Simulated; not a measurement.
# MoFeSr2O6, PBE: a self-consistent calculation at fixed positions

Program: an electronic-structure code (development build), plane waves with its own PAW datasets. The cell is a known structure type with other elements put in, then strained and with its atoms displaced. It was generated, and needn't be a real material.

## Input

Lengths are in Å, energies in eV and positions fractional. Keys for the starting density, mixing and convergence are left out.

```yaml
crystal:
  lattice:
    - [-0.126004, 3.99194, 4.147695]
    - [3.959767, 0.048978, 3.972713]
    - [3.902608, 3.759798, 0.106138]
  atoms:
    - { symbol: Mo, position: [0.997729, 0.005811, 0.999291] }
    - { symbol: Fe, position: [0.51186, 0.468047, 0.527908] }
    - { symbol: Sr, position: [0.260538, 0.247654, 0.256148] }
    - { symbol: Sr, position: [0.761775, 0.749394, 0.72049] }
    - { symbol: O, position: [0.748594, 0.230012, 0.238914] }
    - { symbol: O, position: [0.255791, 0.763858, 0.225206] }
    - { symbol: O, position: [0.239625, 0.769582, 0.754324] }
    - { symbol: O, position: [0.763056, 0.239391, 0.759793] }
    - { symbol: O, position: [0.253986, 0.258975, 0.747451] }
    - { symbol: O, position: [0.759335, 0.742807, 0.250101] }
kpoints:
  mp_grid: { grid: [4, 4, 4], shift: [0.0, 0.0, 0.0] }
magnetization:
  spin_polarized: false
scf:
  occupations: { method: fermi_dirac }
  lower_state_search: "off"
hamiltonian:
  pseudopotentials: { kind: paw }
  xc: pbe
basis:
  ecutwfc: 420
```

## Result

- Free energy: -19936.1311 eV per cell, -1993.6131 eV per atom (its zero depends on the PAW datasets)
- Energy extrapolated to zero smearing: -19936.1007 eV per cell
- Valence electrons: 86
- k-points at the start of the run: 36
- Spin: not polarised

Electrons near each atom are the smooth valence density's integral over a sphere (radii in Å: Mo 1.40, Fe 1.40, Sr 1.40, O 0.95). The spheres may overlap, only waves up to 11 Å⁻¹ are summed, and the values aren't ionic charges.

| Atom | Electrons |
|---|---|
| Mo 1 | 13.94 |
| Fe 2 | 16.18 |
| Sr 3 | 8.04 |
| Sr 4 | 8.05 |
| O 5 | 5.75 |
| O 6 | 5.72 |
| O 7 | 5.71 |
| O 8 | 5.81 |
| O 9 | 5.71 |
| O 10 | 5.68 |

Long-wave Fourier components of the smooth valence density, as the integral over the cell of the density times exp(-iG·r), in electrons:

| h k l | d, Å | Re | Im |
|---|---|---|---|
| 1 0 0 | 4.766 | -2.31 | 1.10 |
| 1 1 1 | 4.568 | 0.06 | 0.59 |
| 0 1 0 | 4.492 | -1.29 | -2.98 |
| 0 0 1 | 4.402 | -2.96 | 2.31 |
| 1 1 0 | 3.999 | 20.2 | 2.35 |
| 0 1 1 | 3.990 | 20.7 | -0.82 |
| 1 0 1 | 3.841 | 20.0 | -2.66 |
| 2 1 1 | 2.874 | 18.2 | 0.36 |
| 1 0 -1 | 2.846 | 17.8 | -0.67 |
| 1 -1 0 | 2.833 | 17.7 | -3.54 |
| 1 2 1 | 2.804 | 17.9 | 1.07 |
| 1 1 2 | 2.706 | 16.9 | -2.95 |
| 0 1 -1 | 2.677 | 16.2 | 3.55 |
| 2 1 0 | 2.473 | -4.74 | -0.56 |

This state isn't known to be the ground state. Spin polarisation was switched off, and a magnetic state may lie much lower.
